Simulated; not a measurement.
# TbSr7F16, PBE +U: a self-consistent calculation at fixed positions

Program: an electronic-structure code (development build), plane waves with its own PAW datasets. The cell is a crystal's, with a point defect. It was generated, and needn't be a real material.

## Input

Lengths are in Å, energies in eV and positions fractional. Keys for the starting density, mixing and convergence are left out.

```yaml
crystal:
  lattice:
    - [0.0, 5.8028877, 5.8028877]
    - [5.8028877, 0.0, 5.8028877]
    - [5.8028877, 5.8028877, 0.0]
  atoms:
    - { symbol: Tb, position: [0.0, 0.0, 0.0] }
    - { symbol: Sr, position: [0.0, 0.0, 0.5] }
    - { symbol: Sr, position: [0.0, 0.5, 0.0] }
    - { symbol: Sr, position: [0.0, 0.5, 0.5] }
    - { symbol: Sr, position: [0.5, 0.0, 0.0] }
    - { symbol: Sr, position: [0.5, 0.0, 0.5] }
    - { symbol: Sr, position: [0.5, 0.5, 0.0] }
    - { symbol: Sr, position: [0.5, 0.5, 0.5] }
    - { symbol: F, position: [0.129754576, 0.129754576, 0.129754576] }
    - { symbol: F, position: [0.129754576, 0.129754576, 0.610736273] }
    - { symbol: F, position: [0.129754576, 0.610736273, 0.129754576] }
    - { symbol: F, position: [0.125, 0.625, 0.625] }
    - { symbol: F, position: [0.610736273, 0.129754576, 0.129754576] }
    - { symbol: F, position: [0.625, 0.125, 0.625] }
    - { symbol: F, position: [0.625, 0.625, 0.125] }
    - { symbol: F, position: [0.625, 0.625, 0.625] }
    - { symbol: F, position: [0.375, 0.375, 0.375] }
    - { symbol: F, position: [0.375, 0.375, 0.875] }
    - { symbol: F, position: [0.375, 0.875, 0.375] }
    - { symbol: F, position: [0.389263727, 0.870245424, 0.870245424] }
    - { symbol: F, position: [0.875, 0.375, 0.375] }
    - { symbol: F, position: [0.870245424, 0.389263727, 0.870245424] }
    - { symbol: F, position: [0.870245424, 0.870245424, 0.389263727] }
    - { symbol: F, position: [0.870245424, 0.870245424, 0.870245424] }
kpoints:
  mp_grid: { grid: [3, 3, 3], shift: [0.0, 0.0, 0.0] }
magnetization:
  spin_polarized: true
  initial_magnetization: 6.0
scf:
  occupations: { method: fermi_dirac, width: 0.0491 }
hamiltonian:
  pseudopotentials: { kind: paw }
  xc: pbe
  hubbard:
    projectors: all-electron-ortho-atomic
    sites: [{ species: Tb, l: f, u_eff: 4.18 }]
basis:
  ecutwfc: 420
total_charge: 1
```

## Result

- Free energy: -47743.0083 eV per cell, -1989.2920 eV per atom (its zero depends on the PAW datasets)
- Energy extrapolated to zero smearing: -47743.0083 eV per cell
- Valence electrons: 200
- k-points at the start of the run: 14 (the crystal's symmetry wasn't imposed)
- Spin: collinear
- Total spin moment of the cell: about 6.0 μB

Electrons near each atom are the smooth valence density's integral over a sphere (radii in Å: Tb 1.40, Sr 1.40, F 0.96). The spheres may overlap, only waves up to 11 Å⁻¹ are summed, and the values aren't ionic charges. The spin moments are the program's own, from other spheres that don't overlap.

| Atom | Electrons | Spin moment, μB |
|---|---|---|
| Tb 1 | 16.25 | 5.96 |
| Sr 2 | 8.06 | 0.00 |
| Sr 3 | 8.06 | 0.00 |
| Sr 4 | 8.06 | 0.00 |
| Sr 5 | 8.06 | 0.00 |
| Sr 6 | 8.06 | 0.00 |
| Sr 7 | 8.06 | 0.00 |
| Sr 8 | 8.05 | 0.00 |
| F 9 | 6.70 | 0.00 |
| F 10 | 6.70 | 0.00 |
| F 11 | 6.70 | 0.00 |
| F 12 | 6.72 | 0.00 |
| F 13 | 6.70 | 0.00 |
| F 14 | 6.72 | 0.00 |
| F 15 | 6.72 | 0.00 |
| F 16 | 6.72 | 0.00 |
| F 17 | 6.72 | 0.00 |
| F 18 | 6.72 | 0.00 |
| F 19 | 6.72 | 0.00 |
| F 20 | 6.70 | 0.00 |
| F 21 | 6.72 | 0.00 |
| F 22 | 6.70 | 0.00 |
| F 23 | 6.70 | 0.00 |
| F 24 | 6.70 | 0.00 |

Eigenvalues of the Hubbard occupation matrices (spin up; spin down):

- Tb 1 4f: 1.00 1.00 1.00 1.00 1.00 1.00 1.00; 0.00 0.00 0.00 0.01 0.01 0.02 1.00

Long-wave Fourier components of the smooth valence density, as its integral over the cell times exp(-iG·r), in electrons:

| h k l | d, Å | Re | Im |
|---|---|---|---|
| 0 1 0 | 6.701 | 6.34 | 0.00 |
| 1 0 0 | 6.701 | 6.34 | 0.00 |
| 0 0 1 | 6.701 | 6.34 | 0.00 |
| 1 1 1 | 6.701 | 6.34 | 0.00 |
| 0 1 1 | 5.803 | 4.81 | 0.00 |
| 1 0 1 | 5.803 | 4.81 | 0.00 |
| 1 1 0 | 5.803 | 4.81 | 0.00 |
| 1 -1 0 | 4.103 | 7.63 | 0.00 |
| 0 1 -1 | 4.103 | 7.63 | 0.00 |
| 1 0 -1 | 4.103 | 7.63 | 0.00 |
| 1 2 1 | 4.103 | 7.63 | 0.00 |
| 2 1 1 | 4.103 | 7.63 | 0.00 |
| 1 1 2 | 4.103 | 7.63 | 0.00 |
| 1 1 -1 | 3.499 | 6.88 | 0.00 |

This state isn't known to be the ground state. An open f shell has many self-consistent states, and a run often ends in a higher one.
